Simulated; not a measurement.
# SiCaO4Li2, r2SCAN: a self-consistent calculation at fixed positions

Program: an electronic-structure code (development build), plane waves with its own PAW datasets. The cell matches entry 1529968 of the Crystallography Open Database, at 0.984 times its volume per atom.

## Input

Lengths are in Å, energies in eV and positions fractional. Keys for the starting density, mixing and convergence are left out.

```yaml
crystal:
  lattice:
    - [-2.509639, 2.509639, 3.225187]
    - [2.509639, -2.509639, 3.225187]
    - [2.509639, 2.509639, -3.225187]
  atoms:
    - { symbol: Si, position: [0.0, 0.0, 0.0] }
    - { symbol: Ca, position: [0.5, 0.5, 0.0] }
    - { symbol: O, position: [0.331, 0.331, 0.378] }
    - { symbol: O, position: [0.669, 0.047, 0.0] }
    - { symbol: O, position: [0.953, 0.953, 0.622] }
    - { symbol: O, position: [0.047, 0.669, 0.0] }
    - { symbol: Li, position: [0.75, 0.25, 0.5] }
    - { symbol: Li, position: [0.25, 0.75, 0.5] }
kpoints:
  mp_grid: { grid: [5, 5, 5], shift: [0.0, 0.0, 0.0] }
magnetization:
  spin_polarized: false
scf:
  occupations: { method: fermi_dirac, width: 0.0294 }
  lower_state_search: "off"
hamiltonian:
  pseudopotentials: { kind: paw }
  xc: r2scan
basis:
  ecutwfc: 500
```

## Result

- Free energy: -5158.2007 eV per cell, -644.7751 eV per atom (its zero depends on the PAW datasets)
- Energy extrapolated to zero smearing: -5158.2007 eV per cell
- Valence electrons: 44
- k-points at the start of the run: 18
- Spin: not polarised

Electrons near each atom are the smooth valence density's integral over a sphere (radii in Å: Si 1.40, Ca 1.40, O 0.95, Li 1.40). The spheres may overlap, only waves up to 11 Å⁻¹ are summed, and the values aren't ionic charges.

| Atom | Electrons |
|---|---|
| Si 1 | 7.44 |
| Ca 2 | 8.50 |
| O 3 | 5.89 |
| O 4 | 5.89 |
| O 5 | 5.89 |
| O 6 | 5.89 |
| Li 7 | 3.79 |
| Li 8 | 3.79 |

Long-wave Fourier components of the smooth valence density, as its integral over the cell times exp(-iG·r), in electrons:

| h k l | d, Å | Re | Im |
|---|---|---|---|
| 0 1 0 | 3.961 | -0.21 | 0.00 |
| 0 1 -1 | 3.961 | -0.21 | 0.00 |
| 1 0 0 | 3.961 | -0.21 | 0.00 |
| 1 0 -1 | 3.961 | -0.21 | 0.00 |
| 0 0 1 | 3.549 | 6.48 | 0.00 |
| 1 -1 0 | 3.549 | 6.48 | 0.00 |
| 1 1 -1 | 3.225 | -0.98 | 0.00 |
| 1 -1 1 | 2.510 | -2.88 | 0.00 |
| 1 -1 -1 | 2.510 | -2.88 | 0.00 |
| 2 0 -1 | 2.387 | 7.83 | -12.9 |
| 0 2 -1 | 2.387 | 7.83 | -12.9 |
| 1 1 0 | 2.387 | 7.83 | 12.9 |
| 1 1 -2 | 2.387 | 7.83 | 12.9 |
| 2 -1 -1 | 2.120 | -6.02 | -6.71 |

This state isn't known to be the ground state.
